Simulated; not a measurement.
# Zr2Au4, PBE: a self-consistent calculation at fixed positions

Program: an electronic-structure code (development build), plane waves with its own PAW datasets. The cell is a known structure type with other elements put in, then strained and with its atoms displaced. It was generated, and needn't be a real material.

## Input

Lengths are in Å, energies in eV and positions fractional. Keys for the starting density, mixing and convergence are left out.

```yaml
crystal:
  lattice:
    - [-2.126568, 3.313791, 3.773593]
    - [4.310149, -0.008494, 0.040029]
    - [2.113486, 3.352161, -3.814813]
  atoms:
    - { symbol: Zr, position: [0.804812, 0.595034, 0.716461] }
    - { symbol: Zr, position: [0.207347, 0.472045, 0.275804] }
    - { symbol: Au, position: [0.216863, 0.163909, 0.884014] }
    - { symbol: Au, position: [0.618308, 0.154923, 0.296311] }
    - { symbol: Au, position: [0.80982, 0.815944, 0.130204] }
    - { symbol: Au, position: [0.369115, 0.760589, 0.750323] }
kpoints:
  mp_grid: { grid: [4, 5, 4], shift: [0.0, 0.0, 0.5] }
magnetization:
  spin_polarized: false
scf:
  occupations: { method: fermi_dirac }
  lower_state_search: "off"
hamiltonian:
  pseudopotentials: { kind: paw }
  xc: pbe
basis:
  ecutwfc: 420
```

## Result

- Free energy: -60965.1456 eV per cell, -10160.8576 eV per atom (its zero depends on the PAW datasets)
- Energy extrapolated to zero smearing: -60965.0718 eV per cell
- Valence electrons: 100
- k-points at the start of the run: 40
- Spin: not polarised

Electrons near each atom are the smooth valence density's integral over a sphere (radii in Å: Zr 1.40, Au 1.40). The spheres may overlap, only waves up to 11 Å⁻¹ are summed, and the values aren't ionic charges.

| Atom | Electrons |
|---|---|
| Zr 1 | 9.96 |
| Zr 2 | 9.94 |
| Au 3 | 18.46 |
| Au 4 | 18.15 |
| Au 5 | 18.25 |
| Au 6 | 18.39 |

Long-wave Fourier components of the smooth valence density, as its integral over the cell times exp(-iG·r), in electrons:

| h k l | d, Å | Re | Im |
|---|---|---|---|
| 0 0 1 | 5.050 | 14.8 | -0.44 |
| 1 0 0 | 4.989 | -7.88 | -1.85 |
| 1 0 -1 | 3.813 | -16.1 | -3.41 |
| 0 1 0 | 3.782 | 8.04 | 6.10 |
| 1 -1 -1 | 3.723 | 16.8 | -5.04 |
| 1 -1 0 | 3.625 | 3.74 | 1.73 |
| 0 1 1 | 3.613 | -3.53 | -2.12 |
| 1 0 1 | 3.333 | 29.4 | -4.88 |
| 0 1 -1 | 2.657 | 16.1 | 5.49 |
| 1 1 0 | 2.634 | -12.3 | 4.56 |
| 1 -1 -2 | 2.611 | 14.4 | 1.53 |
| 2 -1 -1 | 2.599 | -12.4 | 1.75 |
| 0 0 2 | 2.525 | -26.2 | 4.96 |
| 1 -1 1 | 2.512 | 19.1 | 0.85 |

This state isn't known to be the ground state.
